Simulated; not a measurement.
# Cu4Si2Zr3, PBE +U: a self-consistent calculation at fixed positions

Program: an electronic-structure code (development build), plane waves with its own PAW datasets. The cell matches entry 1539121 of the Crystallography Open Database, at 0.991 times its volume per atom.

## Input

Lengths are in Å, energies in eV and positions fractional. Keys for the starting density, mixing and convergence are left out.

```yaml
crystal:
  lattice:
    - [3.175992, 5.500975, 0.0]
    - [-3.175992, 5.500975, 0.0]
    - [0.0, 0.0, 3.967498]
  atoms:
    - { symbol: Cu, position: [0.0, 0.0, 0.5] }
    - { symbol: Cu, position: [0.249, 0.751, 0.0] }
    - { symbol: Cu, position: [0.751, 0.0, 0.0] }
    - { symbol: Cu, position: [0.0, 0.249, 0.0] }
    - { symbol: Si, position: [0.3333, 0.3334, 0.0] }
    - { symbol: Si, position: [0.6667, 0.6666, 0.0] }
    - { symbol: Zr, position: [0.58, 0.42, 0.5] }
    - { symbol: Zr, position: [0.42, 0.0, 0.5] }
    - { symbol: Zr, position: [0.0, 0.58, 0.5] }
kpoints:
  mp_grid: { grid: [3, 3, 5], shift: [0.0, 0.0, 0.5] }
magnetization:
  spin_polarized: true
  magnetic_field: -108.52
scf:
  occupations: { method: fermi_dirac }
hamiltonian:
  pseudopotentials: { kind: paw }
  xc: pbe
  hubbard:
    projectors: all-electron-ortho-atomic
    sites: [{ species: Cu, l: d, u_eff: 3.22 }]
basis:
  ecutwfc: 420
```

## Result

- Free energy: -40326.9186 eV per cell, -4480.7687 eV per atom (its zero depends on the PAW datasets)
- Energy extrapolated to zero smearing: -40326.8586 eV per cell
- Valence electrons: 120
- k-points at the start of the run: 12
- Spin: collinear, with every site's spin moment under 0.01 μB

Electrons near each atom are the smooth valence density's integral over a sphere (radii in Å: Cu 1.40, Si 1.40, Zr 1.40). The spheres may overlap, only waves up to 11 Å⁻¹ are summed, and the values aren't ionic charges.

| Atom | Electrons |
|---|---|
| Cu 1 | 18.84 |
| Cu 2 | 18.79 |
| Cu 3 | 18.79 |
| Cu 4 | 18.79 |
| Si 5 | 3.72 |
| Si 6 | 3.72 |
| Zr 7 | 10.10 |
| Zr 8 | 10.09 |
| Zr 9 | 10.10 |

Long-wave Fourier components of the smooth valence density, as its integral over the cell times exp(-iG·r), in electrons:

| h k l | d, Å | Re | Im |
|---|---|---|---|
| 0 1 0 | 5.501 | 25.1 | 0.00 |
| 1 1 0 | 5.501 | 25.2 | 0.00 |
| 1 0 0 | 5.501 | 25.2 | 0.00 |
| 0 0 1 | 3.967 | 13.0 | 0.00 |
| 0 1 1 | 3.218 | 3.67 | 0.00 |
| 0 1 -1 | 3.218 | 3.67 | 0.00 |
| 1 1 1 | 3.218 | 3.67 | 0.00 |
| 1 1 -1 | 3.218 | 3.67 | 0.00 |
| 1 0 1 | 3.218 | 3.67 | 0.00 |
| 1 0 -1 | 3.218 | 3.67 | 0.00 |
| 1 2 0 | 3.176 | -4.83 | 18.5 |
| 1 -1 0 | 3.176 | -4.83 | 18.5 |
| 2 1 0 | 3.176 | -4.83 | -18.5 |
| 0 2 0 | 2.751 | 10.0 | 0.00 |

This state isn't known to be the ground state.
